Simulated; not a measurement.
# S, r2SCAN: a self-consistent calculation at fixed positions

Program: an electronic-structure code (development build), plane waves with its own PAW datasets. The system is an isolated atom, molecule or cluster in a periodic box.

## Input

Lengths are in Å, energies in eV and positions fractional. Keys for the starting density, mixing and convergence are left out.

```yaml
crystal:
  lattice:
    - [7.279386, 0.0, 0.0]
    - [0.0, 7.279386, 0.0]
    - [0.0, 0.0, 7.279386]
  atoms:
    - { symbol: S, position: [0.5, 0.5, 0.5], spin: 2.0 }
kpoints:
  mp_grid: { grid: [1, 1, 1], shift: [0.0, 0.0, 0.0] }
magnetization:
  spin_polarized: true
scf:
  occupations: { method: fermi_dirac, width: 0.0219 }
hamiltonian:
  pseudopotentials: { kind: paw }
  xc: r2scan
basis:
  ecutwfc: 500
```

## Result

- Free energy: -902.8512 eV per cell, -902.8512 eV per atom (its zero depends on the PAW datasets)
- Energy extrapolated to zero smearing: -902.8512 eV per cell
- Valence electrons: 6
- k-points at the start of the run: 1 (the crystal's symmetry wasn't imposed)
- Spin: collinear
- Total spin moment of the cell: about 2.0 μB

Electrons near each atom are the smooth valence density's integral over a sphere (radii in Å: S 1.32). The spheres may overlap, only waves up to 11 Å⁻¹ are summed, and the values aren't ionic charges. The spin moments are the program's own, from other spheres that don't overlap.

| Atom | Electrons | Spin moment, μB |
|---|---|---|
| S 1 | 4.72 | 2.00 |

Long-wave Fourier components of the smooth valence density, as its integral over the cell times exp(-iG·r), in electrons:

| h k l | d, Å | Re | Im |
|---|---|---|---|
| 0 0 1 | 7.279 | -5.14 | 0.00 |
| 0 1 0 | 7.279 | -5.14 | 0.00 |
| 1 0 0 | 7.279 | -5.15 | 0.00 |
| 0 1 1 | 5.147 | 4.31 | 0.00 |
| 0 1 -1 | 5.147 | 4.53 | 0.00 |
| 1 0 1 | 5.147 | 4.32 | 0.00 |
| 1 0 -1 | 5.147 | 4.53 | 0.00 |
| 1 1 0 | 5.147 | 4.32 | 0.00 |
| 1 -1 0 | 5.147 | 4.53 | 0.00 |
| 1 1 1 | 4.203 | -3.54 | 0.00 |
| 1 1 -1 | 4.203 | -3.90 | 0.00 |
| 1 -1 1 | 4.203 | -3.90 | 0.00 |
| 1 -1 -1 | 4.203 | -3.89 | 0.00 |
| 0 0 2 | 3.640 | 3.28 | 0.00 |

This state isn't known to be the ground state.
